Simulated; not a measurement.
# Ni2O2, PBE +U: a self-consistent calculation at fixed positions

Program: an electronic-structure code (development build), plane waves with its own PAW datasets. The cell is a known structure type with other elements put in, at an estimated volume. It was generated, and needn't be a real material.

## Input

Lengths are in Å, energies in eV and positions fractional. Keys for the starting density, mixing and convergence are left out.

```yaml
crystal:
  lattice:
    - [2.25592658, 2.25592658, 0.0]
    - [-2.25592658, 2.25592658, 0.0]
    - [0.0, 0.0, 4.51185316]
  symmetry: { detect: false, time_reversal: true }
  atoms:
    - { symbol: Ni, position: [0.0, 0.0, 0.0], spin: 2.0 }
    - { symbol: Ni, position: [0.5, 0.5, 0.5], spin: -2.0 }
    - { symbol: O, position: [0.5, 0.0, 0.25] }
    - { symbol: O, position: [0.0, 0.5, 0.75] }
kpoints:
  mp_grid: { grid: [6, 6, 4], shift: [0.5, 0.5, 0.0] }
magnetization:
  spin_polarized: true
scf:
  occupations: { method: gaussian, width: 0.0125 }
  lower_state_search: "off"
hamiltonian:
  pseudopotentials: { kind: paw }
  xc: pbe
  hubbard:
    projectors: all-electron-ortho-atomic
    sites: [{ l: d, u_eff: 5.8, site: 0 }, { l: d, u_eff: 5.8, site: 1 }]
basis:
  ecutwfc: 420
```

## Result

- Free energy: -12808.4995 eV per cell, -3202.1249 eV per atom (its zero depends on the PAW datasets)
- Energy extrapolated to zero smearing: -12808.4995 eV per cell
- Valence electrons: 48
- k-points at the start of the run: 72
- Spin: collinear
- Total spin moment of the cell: about 0.0 μB

Electrons near each atom are the smooth valence density's integral over a sphere (radii in Å: Ni 1.38, O 0.95). The spheres may overlap, only waves up to 11 Å⁻¹ are summed, and the values aren't ionic charges. The spin moments are the program's own, from other spheres that don't overlap.

| Atom | Electrons | Spin moment, μB |
|---|---|---|
| Ni 1 | 17.84 | 1.64 |
| Ni 2 | 17.84 | -1.64 |
| O 3 | 5.75 | 0.01 |
| O 4 | 5.75 | -0.01 |

Long-wave Fourier components of the smooth valence density, as its integral over the cell times exp(-iG·r), in electrons:

| h k l | d, Å | Re | Im |
|---|---|---|---|
| 0 1 0 | 3.190 | 0.00 | 0.08 |
| 0 1 1 | 2.605 | 24.9 | -8.18 |
| 0 1 -1 | 2.605 | 24.9 | 8.18 |
| 1 0 1 | 2.605 | 25.0 | 8.15 |
| 1 0 -1 | 2.605 | 25.0 | -8.15 |
| 0 0 2 | 2.256 | 15.9 | -0.06 |
| 1 1 0 | 2.256 | 15.9 | 0.00 |
| 1 -1 0 | 2.256 | 15.9 | 0.00 |
| 1 1 1 | 2.018 | 0.06 | 0.02 |
| 1 1 -1 | 2.018 | -0.06 | 0.02 |
| 1 -1 1 | 2.018 | -0.06 | -0.02 |
| 1 -1 -1 | 2.018 | 0.06 | -0.02 |
| 0 1 2 | 1.842 | 0.06 | 0.02 |
| 0 1 -2 | 1.842 | -0.06 | 0.02 |

This state isn't known to be the ground state.
